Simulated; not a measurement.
# Mn4Ca4Ge4, a composed functional: a self-consistent calculation at fixed positions

Program: an electronic-structure code (development build), plane waves with its own PAW datasets. The cell is strained, with displaced atoms. It was generated, and needn't be a real material.

## Input

Lengths are in Å, energies in eV and positions fractional. Keys for the starting density, mixing and convergence are left out.

```yaml
crystal:
  lattice:
    - [4.125154, -0.058314, -7.231423]
    - [-0.038942, 4.284018, 0.011271]
    - [4.086601, -0.01957, 7.208991]
  atoms:
    - { symbol: Mn, position: [0.006771, 0.985621, 0.966245] }
    - { symbol: Mn, position: [0.478843, 0.928746, 0.467624] }
    - { symbol: Mn, position: [0.259857, 0.583826, 0.256937] }
    - { symbol: Mn, position: [0.738592, 0.520832, 0.73113] }
    - { symbol: Ca, position: [0.416469, 0.976911, 0.086245] }
    - { symbol: Ca, position: [0.924759, 0.055687, 0.608913] }
    - { symbol: Ca, position: [0.346147, 0.480732, 0.663212] }
    - { symbol: Ca, position: [0.812878, 0.491257, 0.142064] }
    - { symbol: Ge, position: [0.107504, 0.963986, 0.34969] }
    - { symbol: Ge, position: [0.651629, 0.961868, 0.852916] }
    - { symbol: Ge, position: [0.105786, 0.523976, 0.911798] }
    - { symbol: Ge, position: [0.58587, 0.532037, 0.368717] }
kpoints:
  mp_grid: { grid: [3, 4, 3], shift: [0.5, 0.0, 0.0] }
magnetization:
  spin_polarized: false
scf:
  occupations: { method: fermi_dirac, width: 0.0165 }
  lower_state_search: "off"
hamiltonian:
  pseudopotentials: { kind: paw }
  xc:
    exchange: { pbe: { weight: 1.0, kappa: 0.561, mu: 0.2528 } }
    correlation: pbe
basis:
  ecutwfc: 420
```

## Result

- Free energy: -40125.3653 eV per cell, -3343.7804 eV per atom (its zero depends on the PAW datasets)
- Energy extrapolated to zero smearing: -40125.3568 eV per cell
- Valence electrons: 156
- k-points at the start of the run: 19
- Spin: not polarised

Electrons near each atom are the smooth valence density's integral over a sphere (radii in Å: Mn 1.40, Ca 1.40, Ge 1.40). The spheres may overlap, only waves up to 11 Å⁻¹ are summed, and the values aren't ionic charges.

| Atom | Electrons |
|---|---|
| Mn 1 | 14.54 |
| Mn 2 | 14.59 |
| Mn 3 | 14.67 |
| Mn 4 | 14.42 |
| Ca 5 | 8.58 |
| Ca 6 | 8.55 |
| Ca 7 | 8.50 |
| Ca 8 | 8.48 |
| Ge 9 | 12.94 |
| Ge 10 | 13.06 |
| Ge 11 | 13.24 |
| Ge 12 | 13.22 |

Long-wave Fourier components of the smooth valence density, as the integral over the cell of the density times exp(-iG·r), in electrons:

| h k l | d, Å | Re | Im |
|---|---|---|---|
| 1 0 -1 | 7.220 | 51.7 | -4.99 |
| 1 0 0 | 7.154 | -1.46 | -0.85 |
| 0 0 1 | 7.121 | 1.85 | -1.14 |
| 0 1 0 | 4.283 | -0.13 | 21.1 |
| 2 0 -1 | 4.162 | -4.74 | -1.40 |
| 1 0 -2 | 4.143 | 0.78 | -6.27 |
| 1 0 1 | 4.105 | -0.86 | 7.51 |
| 1 -1 0 | 3.706 | 0.95 | 5.80 |
| 0 1 -1 | 3.693 | -6.90 | -2.55 |
| 1 -1 -1 | 3.692 | -1.33 | -1.41 |
| 1 1 -1 | 3.675 | -2.51 | 31.2 |
| 0 1 1 | 3.649 | 9.32 | -0.63 |
| 1 1 0 | 3.645 | 12.0 | -8.47 |
| 2 0 -2 | 3.610 | -8.89 | -12.8 |

This state isn't known to be the ground state. Spin polarisation was switched off, and a magnetic state may lie much lower.
